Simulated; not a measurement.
# Cl2Y, a composed functional: a self-consistent calculation at fixed positions

Program: an electronic-structure code (development build), plane waves with its own PAW datasets. The cell is a known structure type with other elements put in, at an estimated volume. It was generated, and needn't be a real material.

## Input

Lengths are in Å, energies in eV and positions fractional. Keys for the starting density, mixing and convergence are left out.

```yaml
crystal:
  lattice:
    - [2.261762, 3.917483, 0.0]
    - [-2.261762, 3.917483, 0.0]
    - [0.0, 0.0, 4.417176]
  atoms:
    - { symbol: Cl, position: [0.3333, 0.3334, 0.5] }
    - { symbol: Cl, position: [0.6666, 0.6667, 0.5] }
    - { symbol: "Y", position: [0.0, 0.0, 0.0] }
kpoints:
  mp_grid: { grid: [5, 5, 4], shift: [0.0, 0.0, 0.0] }
magnetization:
  spin_polarized: false
scf:
  occupations: { method: fermi_dirac }
  lower_state_search: "off"
hamiltonian:
  pseudopotentials: { kind: paw }
  xc:
    exchange: { pbe: { weight: 1.0, kappa: 1.229, mu: 0.1111 } }
    correlation: pbesol
basis:
  ecutwfc: 420
```

## Result

- Free energy: -5906.8120 eV per cell, -1968.9373 eV per atom (its zero depends on the PAW datasets)
- Energy extrapolated to zero smearing: -5906.7835 eV per cell
- Valence electrons: 25
- k-points at the start of the run: 27
- Spin: not polarised

Electrons near each atom are the smooth valence density's integral over a sphere (radii in Å: Cl 1.28, Y 1.40). The spheres may overlap, only waves up to 11 Å⁻¹ are summed, and the values aren't ionic charges.

| Atom | Electrons |
|---|---|
| Cl 1 | 6.22 |
| Cl 2 | 6.22 |
| Y 3 | 8.54 |

Long-wave Fourier components of the smooth valence density, as its integral over the cell times exp(-iG·r), in electrons:

| h k l | d, Å | Re | Im |
|---|---|---|---|
| 0 0 1 | 4.417 | -3.07 | 0.00 |
| 0 1 0 | 3.917 | 1.83 | 0.00 |
| 1 0 0 | 3.917 | 1.83 | 0.00 |
| 1 1 0 | 3.917 | 1.83 | 0.00 |
| 0 1 1 | 2.931 | 8.40 | 0.00 |
| 0 1 -1 | 2.931 | 8.40 | 0.00 |
| 1 0 1 | 2.931 | 8.40 | 0.00 |
| 1 0 -1 | 2.931 | 8.40 | 0.00 |
| 1 1 1 | 2.931 | 8.40 | 0.00 |
| 1 1 -1 | 2.931 | 8.40 | 0.00 |
| 1 -1 0 | 2.262 | 7.62 | 0.00 |
| 1 2 0 | 2.262 | 7.62 | 0.00 |
| 2 1 0 | 2.262 | 7.62 | 0.00 |
| 0 0 2 | 2.209 | 7.30 | 0.00 |

This state isn't known to be the ground state.
